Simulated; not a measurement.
# Ag2Te4Ga2, PBE: a self-consistent calculation at fixed positions

Program: an electronic-structure code (development build), plane waves with its own PAW datasets. The cell is a known structure type with other elements put in, at an estimated volume, with no exact symmetry. It was generated, and needn't be a real material.

## Input

Lengths are in Å, energies in eV and positions fractional. Keys for the starting density, mixing and convergence are left out.

```yaml
crystal:
  lattice:
    - [-0.01666911, 5.97727446, -0.00559763]
    - [6.00382426, -0.01666911, -0.01541544]
    - [3.0088927, 2.98586437, -5.94293109]
  atoms:
    - { symbol: Ag, position: [0.999045, 0.969708, 0.997929] }
    - { symbol: Ag, position: [0.739787, 0.239121, 0.497424] }
    - { symbol: Te, position: [0.435407, 0.439702, 0.70253] }
    - { symbol: Te, position: [0.637448, 0.154775, 0.221799] }
    - { symbol: Te, position: [0.886186, 0.922392, 0.718026] }
    - { symbol: Te, position: [0.138564, 0.662579, 0.232374] }
    - { symbol: Ga, position: [0.45426, 0.461266, 0.036229] }
    - { symbol: Ga, position: [0.274694, 0.804861, 0.479629] }
kpoints:
  mp_grid: { grid: [4, 4, 3], shift: [0.5, 0.0, 0.0] }
magnetization:
  spin_polarized: true
scf:
  occupations: { method: fermi_dirac, width: 0.0142 }
hamiltonian:
  pseudopotentials: { kind: paw }
  xc: pbe
basis:
  ecutwfc: 420
```

## Result

- Free energy: -50666.1786 eV per cell, -6333.2723 eV per atom (its zero depends on the PAW datasets)
- Energy extrapolated to zero smearing: -50666.1786 eV per cell
- Valence electrons: 128
- k-points at the start of the run: 24
- Spin: collinear, with every site's spin moment under 0.01 μB

Electrons near each atom are the smooth valence density's integral over a sphere (radii in Å: Ag 1.40, Te 1.40, Ga 1.40). The spheres may overlap, only waves up to 11 Å⁻¹ are summed, and the values aren't ionic charges.

| Atom | Electrons |
|---|---|
| Ag 1 | 18.37 |
| Ag 2 | 18.47 |
| Te 3 | 14.30 |
| Te 4 | 14.40 |
| Te 5 | 14.40 |
| Te 6 | 14.37 |
| Ga 7 | 12.25 |
| Ga 8 | 12.22 |

Long-wave Fourier components of the smooth valence density, as the integral over the cell of the density times exp(-iG·r), in electrons:

| h k l | d, Å | Re | Im |
|---|---|---|---|
| 0 0 1 | 5.932 | -3.04 | -4.59 |
| 0 1 1 | 5.368 | 1.98 | 7.38 |
| 0 1 0 | 5.346 | 10.1 | -3.73 |
| 1 0 1 | 5.342 | 4.19 | -6.90 |
| 1 0 0 | 5.334 | 0.69 | 5.59 |
| 1 -1 0 | 4.248 | -0.14 | -4.34 |
| 1 1 1 | 4.224 | 1.33 | 11.9 |
| 1 -1 -1 | 3.457 | 43.6 | -41.5 |
| 1 -1 1 | 3.450 | 32.8 | 38.9 |
| 1 1 2 | 3.449 | 44.5 | -38.0 |
| 1 1 0 | 3.433 | 61.1 | 41.9 |
| 0 1 2 | 3.311 | 4.26 | 0.03 |
| 1 0 2 | 3.301 | 5.62 | 6.60 |
| 1 0 -1 | 3.295 | 12.0 | -7.39 |

This state isn't known to be the ground state.
